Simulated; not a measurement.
# AsLiS4Zn, a composed functional: a self-consistent calculation at fixed positions

Program: an electronic-structure code (development build), plane waves with its own PAW datasets. The cell is a known structure type with other elements put in, at an estimated volume, with no exact symmetry. It was generated, and needn't be a real material.

## Input

Lengths are in Å, energies in eV and positions fractional. Keys for the starting density, mixing and convergence are left out.

```yaml
crystal:
  lattice:
    - [0.0001283, 5.80024946, -0.00258813]
    - [5.80288169, 0.0001283, -0.00140733]
    - [2.90259809, 2.90219914, -4.50700763]
  atoms:
    - { symbol: As, position: [0.751321, 0.253492, 0.498728] }
    - { symbol: Li, position: [0.505288, 0.503684, 0.988121] }
    - { symbol: S, position: [0.417115, 0.917817, 0.732648] }
    - { symbol: S, position: [0.07513, 0.137967, 0.274196] }
    - { symbol: S, position: [0.850234, 0.342814, 0.732743] }
    - { symbol: S, position: [0.666805, 0.577975, 0.274005] }
    - { symbol: Zn, position: [0.995307, 0.999849, 0.004503] }
kpoints:
  mp_grid: { grid: [4, 4, 4], shift: [0.0, 0.0, 0.0] }
magnetization:
  spin_polarized: false
scf:
  occupations: { method: fermi_dirac }
  lower_state_search: "off"
hamiltonian:
  pseudopotentials: { kind: paw }
  xc:
    exchange: { pbe: { weight: 1.0, kappa: 0.546, mu: 0.138 } }
    correlation: lda
basis:
  ecutwfc: 420
```

## Result

- Free energy: -11973.8860 eV per cell, -1710.5551 eV per atom (its zero depends on the PAW datasets)
- Energy extrapolated to zero smearing: -11973.8860 eV per cell
- Valence electrons: 54
- k-points at the start of the run: 36
- Spin: not polarised

Electrons near each atom are the smooth valence density's integral over a sphere (radii in Å: As 1.40, Li 1.40, S 1.32, Zn 1.40). The spheres may overlap, only waves up to 11 Å⁻¹ are summed, and the values aren't ionic charges.

| Atom | Electrons |
|---|---|
| As 1 | 15.39 |
| Li 2 | 2.84 |
| S 3 | 5.53 |
| S 4 | 5.55 |
| S 5 | 5.60 |
| S 6 | 5.70 |
| Zn 7 | 11.35 |

Long-wave Fourier components of the smooth valence density, as its integral over the cell times exp(-iG·r), in electrons:

| h k l | d, Å | Re | Im |
|---|---|---|---|
| 0 1 1 | 4.880 | 8.23 | 14.8 |
| 1 0 1 | 4.879 | 8.14 | -15.9 |
| 0 1 0 | 4.878 | 7.96 | -15.1 |
| 1 0 0 | 4.875 | 8.44 | 15.9 |
| 0 0 1 | 4.505 | -2.20 | -0.16 |
| 1 1 1 | 4.102 | -0.59 | 0.61 |
| 1 -1 0 | 4.102 | -0.78 | -0.31 |
| 1 1 2 | 3.035 | 20.6 | 9.99 |
| 1 -1 1 | 3.034 | 19.7 | -9.73 |
| 1 -1 -1 | 3.033 | 20.7 | 10.6 |
| 1 1 0 | 3.032 | 20.6 | -10.4 |
| 0 2 1 | 2.901 | 10.7 | -1.00 |
| 2 0 1 | 2.900 | 11.1 | 0.61 |
| 1 0 2 | 2.668 | 5.68 | 7.45 |

This state isn't known to be the ground state.
